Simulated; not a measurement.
# MoMgBa2O6, r2SCAN: a self-consistent calculation at fixed positions

Program: an electronic-structure code (development build), plane waves with its own PAW datasets. The cell is a known structure type with other elements put in, then strained and with its atoms displaced. It was generated, and needn't be a real material.

## Input

Lengths are in Å, energies in eV and positions fractional. Keys for the starting density, mixing and convergence are left out.

```yaml
crystal:
  lattice:
    - [0.010365, 3.928673, 4.058796]
    - [4.16981, -0.23047, 4.299631]
    - [3.972165, 3.971863, -0.032825]
  atoms:
    - { symbol: Mo, position: [0.001558, 0.000867, 0.000145] }
    - { symbol: Mg, position: [0.500747, 0.506127, 0.502432] }
    - { symbol: Ba, position: [0.249022, 0.249472, 0.251018] }
    - { symbol: Ba, position: [0.741515, 0.751195, 0.752158] }
    - { symbol: O, position: [0.776603, 0.235319, 0.224511] }
    - { symbol: O, position: [0.229484, 0.772959, 0.22814] }
    - { symbol: O, position: [0.226752, 0.779604, 0.770239] }
    - { symbol: O, position: [0.771446, 0.228987, 0.769667] }
    - { symbol: O, position: [0.23552, 0.227891, 0.773287] }
    - { symbol: O, position: [0.77001, 0.771255, 0.228629] }
kpoints:
  mp_grid: { grid: [4, 4, 4], shift: [0.5, 0.5, 0.5] }
magnetization:
  spin_polarized: false
scf:
  occupations: { method: methfessel_paxton, width: 0.0282 }
  lower_state_search: "off"
hamiltonian:
  pseudopotentials: { kind: paw }
  xc: r2scan
basis:
  ecutwfc: 500
```

## Result

- Free energy: -22246.8064 eV per cell, -2224.6806 eV per atom (its zero depends on the PAW datasets)
- Energy extrapolated to zero smearing: -22246.8064 eV per cell
- Valence electrons: 80
- k-points at the start of the run: 32
- Spin: not polarised

Electrons near each atom are the smooth valence density's integral over a sphere (radii in Å: Mo 1.40, Mg 1.40, Ba 1.40, O 0.95). The spheres may overlap, only waves up to 11 Å⁻¹ are summed, and the values aren't ionic charges.

| Atom | Electrons |
|---|---|
| Mo 1 | 14.15 |
| Mg 2 | 9.08 |
| Ba 3 | 7.38 |
| Ba 4 | 7.38 |
| O 5 | 5.78 |
| O 6 | 5.79 |
| O 7 | 5.81 |
| O 8 | 5.78 |
| O 9 | 5.75 |
| O 10 | 5.75 |

Long-wave Fourier components of the smooth valence density, as the integral over the cell of the density times exp(-iG·r), in electrons:

| h k l | d, Å | Re | Im |
|---|---|---|---|
| 0 1 0 | 5.000 | 6.94 | 0.16 |
| 0 0 1 | 4.689 | 6.62 | 0.14 |
| 1 1 1 | 4.640 | 6.07 | 0.23 |
| 1 0 0 | 4.631 | 6.04 | -0.09 |
| 1 1 0 | 4.185 | 17.6 | -1.36 |
| 0 1 1 | 4.059 | 17.7 | -0.07 |
| 1 0 1 | 4.056 | 17.7 | -0.69 |
| 0 1 -1 | 3.011 | 12.9 | -0.69 |
| 1 2 1 | 2.986 | 12.7 | 0.12 |
| 1 -1 0 | 2.934 | 12.5 | -0.12 |
| 1 0 -1 | 2.846 | 12.0 | 0.49 |
| 2 1 1 | 2.823 | 11.6 | -0.42 |
| 1 1 2 | 2.808 | 11.7 | -0.65 |
| 1 2 0 | 2.603 | -1.06 | 0.33 |

This state isn't known to be the ground state.
